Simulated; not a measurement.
# Tl2, r2SCAN: a self-consistent calculation at fixed positions

Program: an electronic-structure code (development build), plane waves with its own PAW datasets. The cell matches entry 2300518 of the Crystallography Open Database, at 1.011 times its volume per atom.

## Input

Lengths are in Å, energies in eV and positions fractional. Keys for the starting density, mixing and convergence are left out.

```yaml
crystal:
  lattice:
    - [3.4754866, 0.0, 0.0]
    - [-1.7377433, 3.00986373, 0.0]
    - [0.0, 0.0, 5.55897208]
  atoms:
    - { symbol: Tl, position: [0.3333, 0.6667, 0.25] }
    - { symbol: Tl, position: [0.6666, 0.3333, 0.75] }
kpoints:
  mp_grid: { grid: [6, 6, 3], shift: [0.0, 0.0, 0.5] }
magnetization:
  spin_polarized: false
scf:
  occupations: { method: fermi_dirac }
  lower_state_search: "off"
hamiltonian:
  pseudopotentials: { kind: paw }
  xc: r2scan
basis:
  ecutwfc: 500
```

## Result

- Free energy: -22917.2481 eV per cell, -11458.6240 eV per atom (its zero depends on the PAW datasets)
- Energy extrapolated to zero smearing: -22917.2378 eV per cell
- Valence electrons: 26
- k-points at the start of the run: 26
- Spin: not polarised

Electrons near each atom are the smooth valence density's integral over a sphere (radii in Å: Tl 1.40). The spheres may overlap, only waves up to 11 Å⁻¹ are summed, and the values aren't ionic charges.

| Atom | Electrons |
|---|---|
| Tl 1 | 11.26 |
| Tl 2 | 11.26 |

Long-wave Fourier components of the smooth valence density, as its integral over the cell times exp(-iG·r), in electrons:

| h k l | d, Å | Re | Im |
|---|---|---|---|
| 0 1 0 | 3.010 | -6.95 | 0.00 |
| 1 0 0 | 3.010 | -6.95 | 0.00 |
| 1 -1 0 | 3.010 | -6.95 | 0.00 |
| 0 0 2 | 2.780 | -12.6 | 0.00 |
| 0 1 1 | 2.647 | 10.3 | 0.00 |
| 0 1 -1 | 2.647 | -10.3 | 0.00 |
| 1 0 1 | 2.647 | -10.3 | 0.00 |
| 1 0 -1 | 2.647 | 10.3 | 0.00 |
| 1 -1 1 | 2.647 | 10.3 | 0.00 |
| 1 -1 -1 | 2.647 | -10.3 | 0.00 |
| 0 1 2 | 2.042 | 3.98 | 0.00 |
| 0 1 -2 | 2.042 | 3.98 | 0.00 |
| 1 0 2 | 2.042 | 3.98 | 0.00 |
| 1 0 -2 | 2.042 | 3.98 | 0.00 |

This state isn't known to be the ground state.
